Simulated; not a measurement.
# K2S2Rb2, r2SCAN: a self-consistent calculation at fixed positions

Program: an electronic-structure code (development build), plane waves with its own PAW datasets. The cell is a known structure type with other elements put in, at an estimated volume, with no exact symmetry. It was generated, and needn't be a real material.

## Input

Lengths are in Å, energies in eV and positions fractional. Keys for the starting density, mixing and convergence are left out.

```yaml
crystal:
  lattice:
    - [4.7037387, 0.01119726, -0.00184401]
    - [0.01119726, 4.7867488, -0.00159439]
    - [-0.00302402, -0.00261556, 7.99866184]
  atoms:
    - { symbol: K, position: [0.958615, 0.024516, 0.001122] }
    - { symbol: K, position: [0.52268, 0.538789, 0.038799] }
    - { symbol: S, position: [0.00088, 0.443726, 0.195313] }
    - { symbol: S, position: [0.556878, 0.949931, 0.826718] }
    - { symbol: Rb, position: [0.987201, 0.588339, 0.663931] }
    - { symbol: Rb, position: [0.542835, 0.044632, 0.352007] }
kpoints:
  mp_grid: { grid: [4, 4, 3], shift: [0.5, 0.5, 0.5] }
magnetization:
  spin_polarized: false
scf:
  occupations: { method: fermi_dirac }
  lower_state_search: "off"
hamiltonian:
  pseudopotentials: { kind: paw }
  xc: r2scan
basis:
  ecutwfc: 500
```

## Result

- Free energy: -11456.7635 eV per cell, -1909.4606 eV per atom (its zero depends on the PAW datasets)
- Energy extrapolated to zero smearing: -11456.7635 eV per cell
- Valence electrons: 48
- k-points at the start of the run: 24
- Spin: not polarised

Electrons near each atom are the smooth valence density's integral over a sphere (radii in Å: K 1.40, S 1.32, Rb 1.40). The spheres may overlap, only waves up to 11 Å⁻¹ are summed, and the values aren't ionic charges.

| Atom | Electrons |
|---|---|
| K 1 | 8.18 |
| K 2 | 8.08 |
| S 3 | 5.43 |
| S 4 | 5.46 |
| Rb 5 | 7.48 |
| Rb 6 | 7.47 |

Long-wave Fourier components of the smooth valence density, as the integral over the cell of the density times exp(-iG·r), in electrons:

| h k l | d, Å | Re | Im |
|---|---|---|---|
| 0 0 1 | 7.999 | 11.8 | -1.87 |
| 0 1 0 | 4.787 | 0.87 | 2.02 |
| 1 0 0 | 4.704 | 0.35 | 6.44 |
| 0 1 -1 | 4.109 | 6.07 | -0.19 |
| 0 1 1 | 4.106 | -5.95 | 0.24 |
| 1 0 -1 | 4.056 | 0.25 | -1.19 |
| 1 0 1 | 4.053 | -0.29 | 5.22 |
| 0 0 2 | 3.999 | 1.95 | -1.83 |
| 1 1 0 | 3.363 | -3.99 | 2.18 |
| 1 -1 0 | 3.347 | -3.57 | 3.08 |
| 1 1 -1 | 3.101 | 13.3 | -2.46 |
| 1 1 1 | 3.099 | 10.5 | -5.56 |
| 1 -1 -1 | 3.088 | 10.7 | 5.36 |
| 1 -1 1 | 3.088 | 14.0 | 4.79 |

This state isn't known to be the ground state.
